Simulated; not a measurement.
# Sr2Mg2F8, r2SCAN: a self-consistent calculation at fixed positions

Program: an electronic-structure code (development build), plane waves with its own PAW datasets. The cell matches entry 7218677 of the Crystallography Open Database, at 0.980 times its volume per atom.

## Input

Lengths are in Å, energies in eV and positions fractional. Keys for the starting density, mixing and convergence are left out.

```yaml
crystal:
  lattice:
    - [3.909908, 0.0, 0.0]
    - [1.954954, -7.19415, 0.0]
    - [0.0, 0.0, -5.599202]
  atoms:
    - { symbol: Sr, position: [0.34183, 0.31634, 0.95382] }
    - { symbol: Sr, position: [0.65817, 0.68366, 0.45382] }
    - { symbol: Mg, position: [0.9165, 0.167, 0.4052] }
    - { symbol: Mg, position: [0.0835, 0.833, 0.9052] }
    - { symbol: F, position: [0.8398, 0.3204, 0.687] }
    - { symbol: F, position: [0.1602, 0.6796, 0.187] }
    - { symbol: F, position: [0.0327, 0.9346, 0.5709] }
    - { symbol: F, position: [0.9673, 0.0654, 0.0709] }
    - { symbol: F, position: [0.7999, 0.4002, 0.2131] }
    - { symbol: F, position: [0.2001, 0.5998, 0.7131] }
    - { symbol: F, position: [0.4157, 0.1686, 0.387] }
    - { symbol: F, position: [0.5843, 0.8314, 0.887] }
kpoints:
  mp_grid: { grid: [5, 3, 3], shift: [0.5, 0.0, 0.5] }
magnetization:
  spin_polarized: false
scf:
  occupations: { method: fermi_dirac }
  lower_state_search: "off"
hamiltonian:
  pseudopotentials: { kind: paw }
  xc: r2scan
basis:
  ecutwfc: 500
```

## Result

- Free energy: -17466.1063 eV per cell, -1455.5089 eV per atom (its zero depends on the PAW datasets)
- Energy extrapolated to zero smearing: -17466.1063 eV per cell
- Valence electrons: 96
- k-points at the start of the run: 16
- Spin: not polarised

Electrons near each atom are the smooth valence density's integral over a sphere (radii in Å: Sr 1.40, Mg 1.40, F 0.96). The spheres may overlap, only waves up to 11 Å⁻¹ are summed, and the values aren't ionic charges.

| Atom | Electrons |
|---|---|
| Sr 1 | 8.01 |
| Sr 2 | 8.01 |
| Mg 3 | 10.18 |
| Mg 4 | 10.18 |
| F 5 | 6.79 |
| F 6 | 6.79 |
| F 7 | 6.80 |
| F 8 | 6.80 |
| F 9 | 6.79 |
| F 10 | 6.79 |
| F 11 | 6.79 |
| F 12 | 6.79 |

Long-wave Fourier components of the smooth valence density, as its integral over the cell times exp(-iG·r), in electrons:

| h k l | d, Å | Re | Im |
|---|---|---|---|
| 0 1 0 | 7.194 | 4.57 | 0.00 |
| 0 1 1 | 4.419 | -10.6 | 6.72 |
| 0 1 -1 | 4.419 | 10.6 | 6.72 |
| 1 0 0 | 3.773 | 18.8 | 0.00 |
| 1 1 0 | 3.773 | 18.8 | 0.00 |
| 0 2 0 | 3.597 | -17.2 | 0.00 |
| 1 0 1 | 3.129 | 5.29 | -8.58 |
| 1 0 -1 | 3.129 | -5.29 | -8.58 |
| 1 1 1 | 3.129 | -5.29 | 8.58 |
| 1 1 -1 | 3.129 | 5.29 | 8.58 |
| 1 2 0 | 3.030 | -1.57 | 0.00 |
| 1 -1 0 | 3.030 | -1.57 | 0.00 |
| 0 2 1 | 3.026 | -16.3 | 15.8 |
| 0 2 -1 | 3.026 | 16.3 | 15.8 |

This state isn't known to be the ground state.
